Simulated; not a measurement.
# Co4Ti2Ga2, a composed functional: a self-consistent calculation at fixed positions

Program: an electronic-structure code (development build), plane waves with its own PAW datasets. The cell is a crystal's, with a point defect. It was generated, and needn't be a real material.

## Input

Lengths are in Å, energies in eV and positions fractional. Keys for the starting density, mixing and convergence are left out.

```yaml
crystal:
  lattice:
    - [-2.955449, 5.862637, 2.887738]
    - [2.967818, -0.039331, 2.978769]
    - [2.951083, 2.940433, -0.022596]
  atoms:
    - { symbol: Co, position: [0.278149, 0.769055, 0.446295] }
    - { symbol: Ti, position: [0.743908, 0.312707, 0.463521] }
    - { symbol: Ga, position: [0.979176, 0.989967, 0.073555] }
    - { symbol: Ga, position: [0.47529, 0.493668, 0.011691] }
    - { symbol: Co, position: [0.13446, 0.401166, 0.277765] }
    - { symbol: Co, position: [0.647017, 0.91367, 0.246707] }
    - { symbol: Ti, position: [0.383519, 0.151496, 0.762079] }
    - { symbol: Co, position: [0.891635, 0.666066, 0.721371] }
kpoints:
  mp_grid: { grid: [3, 5, 5], shift: [0.5, 0.0, 0.5] }
magnetization:
  spin_polarized: false
scf:
  occupations: { method: fermi_dirac }
  lower_state_search: "off"
hamiltonian:
  pseudopotentials: { kind: paw }
  xc: { exchange: r2scan, correlation: pbe }
basis:
  ecutwfc: 500
```

## Result

- Free energy: -33110.7139 eV per cell, -4138.8392 eV per atom (its zero depends on the PAW datasets)
- Energy extrapolated to zero smearing: -33110.5751 eV per cell
- Valence electrons: 118
- k-points at the start of the run: 38
- Spin: not polarised

Electrons near each atom are the smooth valence density's integral over a sphere (radii in Å: Co 1.39, Ti 1.40, Ga 1.40). The spheres may overlap, only waves up to 11 Å⁻¹ are summed, and the values aren't ionic charges.

| Atom | Electrons |
|---|---|
| Co 1 | 16.89 |
| Ti 2 | 11.22 |
| Ga 3 | 12.58 |
| Ga 4 | 12.57 |
| Co 5 | 16.82 |
| Co 6 | 17.03 |
| Ti 7 | 11.32 |
| Co 8 | 16.80 |

Long-wave Fourier components of the smooth valence density, as the integral over the cell of the density times exp(-iG·r), in electrons:

| h k l | d, Å | Re | Im |
|---|---|---|---|
| 1 0 0 | 6.765 | 2.22 | -1.62 |
| 0 1 0 | 3.606 | -3.06 | 10.4 |
| 1 0 1 | 3.572 | -6.75 | 5.12 |
| 0 1 1 | 3.562 | 1.65 | -12.6 |
| 1 -1 0 | 3.453 | -1.14 | 4.64 |
| 0 0 1 | 3.427 | -5.93 | -16.8 |
| 1 1 1 | 3.392 | 2.86 | 3.13 |
| 2 0 0 | 3.383 | -3.56 | 4.40 |
| 1 1 0 | 2.967 | -6.19 | 10.9 |
| 1 -1 -1 | 2.956 | -8.95 | -2.67 |
| 2 0 1 | 2.945 | -6.72 | 10.8 |
| 2 -1 0 | 2.726 | 9.16 | 2.18 |
| 1 0 -1 | 2.715 | 2.00 | 3.15 |
| 2 1 1 | 2.685 | 4.04 | -2.22 |

This state isn't known to be the ground state. Spin polarisation was switched off, and a magnetic state may lie much lower.
